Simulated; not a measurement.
# Ir6Hf2B8, r2SCAN: a self-consistent calculation at fixed positions

Program: an electronic-structure code (development build), plane waves with its own PAW datasets. The cell is a slab in vacuum. It was generated, and needn't be a real material.

## Input

Lengths are in Å, energies in eV and positions fractional. Keys for the starting density, mixing and convergence are left out.

```yaml
crystal:
  lattice:
    - [8.479167, 0.0, 0.0]
    - [-3.48985, 6.754314, 0.0]
    - [0.0, 0.0, 19.98166629]
  atoms:
    - { symbol: Ir, position: [0.990122, 0.283759, 0.48458601] }
    - { symbol: Ir, position: [0.634846, 0.015787, 0.50495951] }
    - { symbol: Ir, position: [0.694599, 0.745631, 0.42538995] }
    - { symbol: Ir, position: [0.774035, 0.595719, 0.53933701] }
    - { symbol: Ir, position: [0.127226, 0.849889, 0.50995336] }
    - { symbol: Ir, position: [0.308985, 0.258973, 0.44295946] }
    - { symbol: Hf, position: [0.317616, 0.645495, 0.43950463] }
    - { symbol: Hf, position: [0.446824, 0.216255, 0.57461005] }
    - { symbol: B, position: [0.006395, 0.020084, 0.43573907] }
    - { symbol: B, position: [0.892911, 0.951691, 0.50780952] }
    - { symbol: B, position: [0.245329, 0.381259, 0.5270721] }
    - { symbol: B, position: [0.790475, 0.314284, 0.54523174] }
    - { symbol: B, position: [0.374885, 0.867068, 0.56122087] }
    - { symbol: B, position: [0.521954, 0.507079, 0.48990727] }
    - { symbol: B, position: [0.967554, 0.540692, 0.47520578] }
    - { symbol: B, position: [0.396725, 0.028006, 0.46217802] }
kpoints:
  mp_grid: { grid: [3, 3, 1], shift: [0.5, 0.0, 0.0] }
magnetization:
  spin_polarized: false
scf:
  occupations: { method: methfessel_paxton, width: 0.1174 }
  lower_state_search: "off"
hamiltonian:
  pseudopotentials: { kind: paw }
  xc: r2scan
efield:
  axis: 3
  dipole_correction: true
  amplitude: 0.094
basis:
  ecutwfc: 500
```

## Result

- Free energy: -104396.2190 eV per cell, -6524.7637 eV per atom (its zero depends on the PAW datasets)
- Energy extrapolated to zero smearing: -104396.2210 eV per cell
- Valence electrons: 178
- k-points at the start of the run: 5
- Spin: not polarised

Electrons near each atom are the smooth valence density's integral over a sphere (radii in Å: Ir 1.40, Hf 1.40, B 1.15). The spheres may overlap, only waves up to 11 Å⁻¹ are summed, and the values aren't ionic charges.

| Atom | Electrons |
|---|---|
| Ir 1 | 16.24 |
| Ir 2 | 15.95 |
| Ir 3 | 15.84 |
| Ir 4 | 15.97 |
| Ir 5 | 15.95 |
| Ir 6 | 16.09 |
| Hf 7 | 23.73 |
| Hf 8 | 23.73 |
| B 9 | 2.70 |
| B 10 | 2.80 |
| B 11 | 2.74 |
| B 12 | 2.70 |
| B 13 | 2.47 |
| B 14 | 2.87 |
| B 15 | 2.73 |
| B 16 | 2.66 |

Long-wave Fourier components of the smooth valence density, as the integral over the cell of the density times exp(-iG·r), in electrons:

| h k l | d, Å | Re | Im |
|---|---|---|---|
| 0 0 1 | 19.982 | -167 | -7.31 |
| 0 0 2 | 9.991 | 136 | 13.0 |
| 1 0 0 | 7.533 | -23.5 | -13.7 |
| 1 0 1 | 7.049 | 13.4 | 8.56 |
| 1 0 -1 | 7.049 | 25.8 | 16.0 |
| 1 -1 0 | 6.820 | 9.41 | -6.43 |
| 0 1 0 | 6.754 | -1.13 | -1.21 |
| 0 0 3 | 6.661 | -94.1 | -15.9 |
| 1 -1 1 | 6.455 | 15.5 | -1.14 |
| 1 -1 -1 | 6.455 | -30.1 | 11.6 |
| 0 1 1 | 6.399 | 14.6 | 6.24 |
| 0 1 -1 | 6.399 | -13.6 | -4.30 |
| 1 0 2 | 6.015 | 3.12 | -2.01 |
| 1 0 -2 | 6.015 | -21.3 | -14.6 |

This state isn't known to be the ground state.
